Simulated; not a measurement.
# Mn3Au3, PBE: a self-consistent calculation at fixed positions

Program: an electronic-structure code (development build), plane waves with its own PAW datasets. The cell is a slab in vacuum. It was generated, and needn't be a real material.

## Input

Lengths are in Å, energies in eV and positions fractional. Keys for the starting density, mixing and convergence are left out.

```yaml
crystal:
  lattice:
    - [3.682411, 0.0, 0.0]
    - [-0.173551, -3.070649, 0.0]
    - [0.0, 0.0, 21.730061]
  atoms:
    - { symbol: Mn, position: [0.009294, 0.129413, 0.112287] }
    - { symbol: Mn, position: [0.064529, 0.12799, 0.252326] }
    - { symbol: Mn, position: [0.948476, 0.157519, 0.379057] }
    - { symbol: Au, position: [0.519305, 0.499113, 0.036288] }
    - { symbol: Au, position: [0.561993, 0.511194, 0.172786] }
    - { symbol: Au, position: [0.577977, 0.616397, 0.3278] }
kpoints:
  mp_grid: { grid: [5, 6, 1], shift: [0.5, 0.5, 0.0] }
magnetization:
  spin_polarized: false
scf:
  occupations: { method: fermi_dirac }
  lower_state_search: "off"
hamiltonian:
  pseudopotentials: { kind: paw }
  xc: pbe
basis:
  ecutwfc: 420
```

## Result

- Free energy: -51136.2196 eV per cell, -8522.7033 eV per atom (its zero depends on the PAW datasets)
- Energy extrapolated to zero smearing: -51135.9015 eV per cell
- Valence electrons: 102
- k-points at the start of the run: 15
- Spin: not polarised

Electrons near each atom are the smooth valence density's integral over a sphere (radii in Å: Mn 1.40, Au 1.40). The spheres may overlap, only waves up to 11 Å⁻¹ are summed, and the values aren't ionic charges.

| Atom | Electrons |
|---|---|
| Mn 1 | 14.25 |
| Mn 2 | 14.07 |
| Mn 3 | 14.43 |
| Au 4 | 17.68 |
| Au 5 | 17.87 |
| Au 6 | 18.00 |

Long-wave Fourier components of the smooth valence density, as its integral over the cell times exp(-iG·r), in electrons:

| h k l | d, Å | Re | Im |
|---|---|---|---|
| 0 0 1 | 21.730 | 18.6 | -72.3 |
| 0 0 2 | 10.865 | -15.6 | -7.36 |
| 0 0 3 | 7.243 | 16.0 | -15.7 |
| 0 0 4 | 5.433 | -14.5 | -16.4 |
| 0 0 5 | 4.346 | 3.84 | 9.11 |
| 1 0 0 | 3.676 | -5.04 | 11.7 |
| 1 0 1 | 3.625 | -4.44 | -3.01 |
| 1 0 -1 | 3.625 | -20.6 | -1.19 |
| 0 0 6 | 3.622 | 10.7 | -13.8 |
| 1 0 2 | 3.483 | -10.9 | 5.70 |
| 1 0 -2 | 3.483 | -2.07 | -6.37 |
| 1 0 3 | 3.278 | -1.31 | 3.16 |
| 1 0 -3 | 3.278 | -13.8 | 6.33 |
| 0 0 7 | 3.104 | -3.39 | -5.77 |

This state isn't known to be the ground state.
